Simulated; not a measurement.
# VCl2, B3LYP: a self-consistent calculation at fixed positions

Program: an electronic-structure code (development build), plane waves with its own PAW datasets. The cell is a known structure type with other elements put in, at an estimated volume. It was generated, and needn't be a real material.

## Input

Lengths are in Å, energies in eV and positions fractional. Keys for the starting density, mixing and convergence are left out.

```yaml
crystal:
  lattice:
    - [0.0, 3.33472598, 0.0]
    - [3.46008241, -1.66736249, 0.0]
    - [-0.11775446, 1.66736249, -5.88118016]
  atoms:
    - { symbol: V, position: [0.0, 0.0, 0.0], spin: 2.0 }
    - { symbol: Cl, position: [0.72883, 0.21879, 0.76113] }
    - { symbol: Cl, position: [0.27117, 0.78121, 0.23887] }
kpoints:
  mp_grid: { grid: [4, 3, 2], shift: [0, 0, 0] }
magnetization:
  spin_polarized: true
scf:
  occupations: { method: cold, width: 0.0511 }
hamiltonian:
  pseudopotentials: { kind: paw }
  xc: b3lyp
basis:
  ecutwfc: 420
```

## Result

The hybrid ran on the mesh above. Its free energy and density were then corrected to a 6×5×3 mesh, by adding the change that a BLYP run showed between the two meshes.

- Free energy: -5091.3821 eV per cell, -1697.1274 eV per atom (its zero depends on the PAW datasets)
- Valence electrons: 27
- k-points at the start of the run: 14
- Spin: collinear
- Total spin moment of the cell: about 3.0 μB

Electrons near each atom are the smooth valence density's integral over a sphere (radii in Å: V 1.40, Cl 1.28). The spheres may overlap, only waves up to 11 Å⁻¹ are summed, and the values aren't ionic charges. The spin moments are the program's own, from other spheres that don't overlap.

| Atom | Electrons | Spin moment, μB |
|---|---|---|
| V 1 | 12.20 | 2.38 |
| Cl 2 | 6.36 | 0.03 |
| Cl 3 | 6.36 | 0.03 |

Long-wave Fourier components of the smooth valence density, as the integral over the cell of the density times exp(-iG·r), in electrons:

| h k l | d, Å | Re | Im |
|---|---|---|---|
| 0 0 1 | 5.881 | 12.0 | 0.00 |
| 0 1 0 | 3.459 | 10.9 | 0.00 |
| 0 1 -1 | 3.008 | 1.58 | 0.00 |
| 0 1 1 | 2.956 | 15.3 | 0.00 |
| 0 0 2 | 2.941 | 1.52 | 0.00 |
| 1 0 0 | 2.917 | 7.23 | 0.00 |
| 1 -1 1 | 2.917 | 7.22 | 0.00 |
| 1 0 1 | 2.905 | 1.43 | 0.00 |
| 1 -1 0 | 2.905 | 1.43 | 0.00 |
| 1 -1 2 | 2.395 | 11.5 | 0.00 |
| 1 0 -1 | 2.395 | 11.5 | 0.00 |
| 1 0 2 | 2.375 | 6.89 | 0.00 |
| 1 -1 -1 | 2.375 | 6.89 | 0.00 |
| 0 1 -2 | 2.263 | 5.10 | 0.00 |

This state isn't known to be the ground state. The atoms' spin moments are those before the correction to the finer mesh.
